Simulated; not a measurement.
# S4CdAl2, a composed functional: a self-consistent calculation at fixed positions

Program: an electronic-structure code (development build), plane waves with its own PAW datasets. The cell is strained, with displaced atoms. It was generated, and needn't be a real material.

## Input

Lengths are in Å, energies in eV and positions fractional. Keys for the starting density, mixing and convergence are left out.

```yaml
crystal:
  lattice:
    - [-0.001614, 5.794711, 0.002317]
    - [5.770294, -0.001614, 0.041118]
    - [2.846208, 2.8944, -5.245991]
  atoms:
    - { symbol: S, position: [0.38086, 0.358031, 0.744336] }
    - { symbol: S, position: [0.627208, 0.123197, 0.243595] }
    - { symbol: S, position: [0.88188, 0.902623, 0.723622] }
    - { symbol: S, position: [0.135717, 0.651533, 0.234794] }
    - { symbol: Cd, position: [0.506176, 0.486605, 0.985881] }
    - { symbol: Al, position: [0.75311, 0.268599, 0.47517] }
    - { symbol: Al, position: [0.974278, 0.976154, 0.000761] }
kpoints:
  mp_grid: { grid: [4, 4, 4], shift: [0.5, 0.0, 0.0] }
magnetization:
  spin_polarized: false
scf:
  occupations: { method: fermi_dirac }
  lower_state_search: "off"
hamiltonian:
  pseudopotentials: { kind: paw }
  xc: { exchange: { rpw86: 0.78, b88: 0.22 }, correlation: vwn5 }
basis:
  ecutwfc: 420
```

## Result

- Free energy: -13200.9504 eV per cell, -1885.8501 eV per atom (its zero depends on the PAW datasets)
- Energy extrapolated to zero smearing: -13200.9504 eV per cell
- Valence electrons: 50
- k-points at the start of the run: 32
- Spin: not polarised

Electrons near each atom are the smooth valence density's integral over a sphere (radii in Å: S 1.32, Cd 1.40, Al 1.40). The spheres may overlap, only waves up to 11 Å⁻¹ are summed, and the values aren't ionic charges.

| Atom | Electrons |
|---|---|
| S 1 | 5.43 |
| S 2 | 5.43 |
| S 3 | 5.40 |
| S 4 | 5.35 |
| Cd 5 | 18.86 |
| Al 6 | 2.03 |
| Al 7 | 2.03 |

Long-wave Fourier components of the smooth valence density, as its integral over the cell times exp(-iG·r), in electrons:

| h k l | d, Å | Re | Im |
|---|---|---|---|
| 0 0 1 | 5.267 | 16.8 | 1.32 |
| 0 1 0 | 5.091 | -14.1 | -3.06 |
| 1 0 0 | 5.079 | -15.6 | 2.14 |
| 1 0 1 | 5.075 | -15.7 | -2.51 |
| 0 1 1 | 5.030 | -14.4 | -1.16 |
| 1 -1 0 | 4.090 | 15.5 | -2.40 |
| 1 1 1 | 4.088 | 15.5 | 1.82 |
| 1 1 0 | 3.246 | 16.5 | 12.9 |
| 1 -1 1 | 3.245 | 14.1 | 11.7 |
| 1 -1 -1 | 3.215 | 14.1 | -15.0 |
| 1 1 2 | 3.213 | 15.7 | -8.73 |
| 0 1 -1 | 3.019 | -14.2 | 0.29 |
| 1 0 -1 | 3.004 | -13.1 | 1.11 |
| 1 0 2 | 3.002 | -12.7 | -2.04 |

This state isn't known to be the ground state.
